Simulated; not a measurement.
# Fe6Ga6Li, PBE: a self-consistent calculation at fixed positions

Program: an electronic-structure code (development build), plane waves with its own PAW datasets. The cell is a known structure type with other elements put in, at an estimated volume. It was generated, and needn't be a real material.

## Input

Lengths are in Å, energies in eV and positions fractional. Keys for the starting density, mixing and convergence are left out.

```yaml
crystal:
  lattice:
    - [0.0, 0.0, 4.883201]
    - [4.109629, -4.198344, 2.4416]
    - [4.109629, 4.198344, -2.4416]
  atoms:
    - { symbol: Fe, position: [0.5, 0.757, 0.757] }
    - { symbol: Fe, position: [0.5, 0.243, 0.243] }
    - { symbol: Ga, position: [0.335, 0.165, 0.835] }
    - { symbol: Ga, position: [0.665, 0.835, 0.165] }
    - { symbol: Ga, position: [0.0, 0.336, 0.336] }
    - { symbol: Ga, position: [0.0, 0.664, 0.664] }
    - { symbol: Li, position: [0.0, 0.0, 0.0] }
    - { symbol: Ga, position: [0.345, 0.655, 0.345] }
    - { symbol: Ga, position: [0.655, 0.345, 0.655] }
    - { symbol: Fe, position: [0.5, 0.0, 0.5] }
    - { symbol: Fe, position: [0.0, 0.0, 0.5] }
    - { symbol: Fe, position: [0.5, 0.5, 0.0] }
    - { symbol: Fe, position: [0.0, 0.5, 0.0] }
kpoints:
  mp_grid: { grid: [4, 3, 3], shift: [0.0, 0.0, 0.0] }
magnetization:
  spin_polarized: false
scf:
  occupations: { method: fermi_dirac }
  lower_state_search: "off"
hamiltonian:
  pseudopotentials: { kind: paw }
  xc: pbe
basis:
  ecutwfc: 420
```

## Result

- Free energy: -49786.0989 eV per cell, -3829.6999 eV per atom (its zero depends on the PAW datasets)
- Energy extrapolated to zero smearing: -49785.7338 eV per cell
- Valence electrons: 177
- k-points at the start of the run: 14
- Spin: not polarised

Electrons near each atom are the smooth valence density's integral over a sphere (radii in Å: Fe 1.40, Ga 1.40, Li 1.40). The spheres may overlap, only waves up to 11 Å⁻¹ are summed, and the values aren't ionic charges.

| Atom | Electrons |
|---|---|
| Fe 1 | 16.29 |
| Fe 2 | 16.29 |
| Ga 3 | 12.43 |
| Ga 4 | 12.43 |
| Ga 5 | 12.32 |
| Ga 6 | 12.32 |
| Li 7 | 2.69 |
| Ga 8 | 12.40 |
| Ga 9 | 12.40 |
| Fe 10 | 16.23 |
| Fe 11 | 16.23 |
| Fe 12 | 16.23 |
| Fe 13 | 16.23 |

Long-wave Fourier components of the smooth valence density, as its integral over the cell times exp(-iG·r), in electrons:

| h k l | d, Å | Re | Im |
|---|---|---|---|
| 0 0 1 | 5.874 | -9.35 | 0.00 |
| 0 1 0 | 5.874 | -9.35 | 0.00 |
| 1 0 0 | 4.221 | -26.0 | 0.00 |
| 1 1 -1 | 4.221 | -26.0 | 0.00 |
| 0 1 -1 | 4.198 | -21.3 | 0.00 |
| 1 0 -1 | 4.198 | -9.83 | 0.00 |
| 1 1 0 | 4.198 | -9.83 | 0.00 |
| 0 1 1 | 4.110 | -45.2 | 0.00 |
| 1 0 1 | 2.969 | -6.39 | 0.00 |
| 1 -1 0 | 2.969 | -6.39 | 0.00 |
| 1 1 -2 | 2.969 | -6.39 | 0.00 |
| 1 2 -1 | 2.969 | -6.39 | 0.00 |
| 1 0 -2 | 2.945 | -3.31 | 0.00 |
| 1 1 1 | 2.945 | -3.31 | 0.00 |

This state isn't known to be the ground state.
